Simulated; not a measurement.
# Al2As2Ba, a composed functional: a self-consistent calculation at fixed positions

Program: an electronic-structure code (development build), plane waves with its own PAW datasets. The cell is a known structure type with other elements put in, at an estimated volume. It was generated, and needn't be a real material.

## Input

Lengths are in Å, energies in eV and positions fractional. Keys for the starting density, mixing and convergence are left out.

```yaml
crystal:
  lattice:
    - [2.257617, 3.910306, 0.0]
    - [-2.257617, 3.910306, 0.0]
    - [0.0, 0.0, 7.667379]
  atoms:
    - { symbol: Al, position: [0.3333, 0.3334, 0.6247] }
    - { symbol: Al, position: [0.6667, 0.6666, 0.3753] }
    - { symbol: As, position: [0.3333, 0.3334, 0.268] }
    - { symbol: As, position: [0.6667, 0.6666, 0.732] }
    - { symbol: Ba, position: [0.0, 0.0, 0.0] }
kpoints:
  mp_grid: { grid: [3, 3, 1], shift: [0, 0, 0] }
magnetization:
  spin_polarized: false
scf:
  occupations: { method: fermi_dirac, width: 0.0221 }
hamiltonian:
  pseudopotentials: { kind: paw }
  xc:
    exchange: pbe
    correlation: pbe
    exx: { coeff: 0.214, omega: 0.2 }
basis:
  ecutwfc: 420
```

## Result

The hybrid ran on the mesh above. Its free energy and density were then corrected to a 5×5×3 mesh, by adding the change that a PBE run showed between the two meshes.

- Free energy: -16745.8961 eV per cell, -3349.1792 eV per atom (its zero depends on the PAW datasets)
- Valence electrons: 46
- k-points at the start of the run: 4
- Spin: not polarised

Electrons near each atom are the smooth valence density's integral over a sphere (radii in Å: Al 1.40, As 1.40, Ba 1.40). The spheres may overlap, only waves up to 11 Å⁻¹ are summed, and the values aren't ionic charges.

| Atom | Electrons |
|---|---|
| Al 1 | 1.83 |
| Al 2 | 1.83 |
| As 3 | 14.03 |
| As 4 | 14.03 |
| Ba 5 | 7.39 |

Long-wave Fourier components of the smooth valence density, as its integral over the cell times exp(-iG·r), in electrons:

| h k l | d, Å | Re | Im |
|---|---|---|---|
| 0 0 1 | 7.667 | 1.76 | 0.00 |
| 0 1 0 | 3.910 | -7.69 | 0.00 |
| 1 0 0 | 3.910 | -7.67 | 0.00 |
| 1 1 0 | 3.910 | -7.67 | 0.00 |
| 0 0 2 | 3.834 | -17.7 | 0.00 |
| 0 1 1 | 3.483 | -11.9 | 0.00 |
| 0 1 -1 | 3.483 | 24.1 | 0.00 |
| 1 1 1 | 3.483 | 24.1 | 0.00 |
| 1 1 -1 | 3.483 | -11.9 | 0.00 |
| 1 0 1 | 3.483 | -11.9 | 0.00 |
| 1 0 -1 | 3.483 | 24.1 | 0.00 |
| 0 1 2 | 2.737 | 15.3 | 0.00 |
| 0 1 -2 | 2.737 | 8.79 | 0.00 |
| 1 0 2 | 2.737 | 15.2 | 0.00 |

This state isn't known to be the ground state.
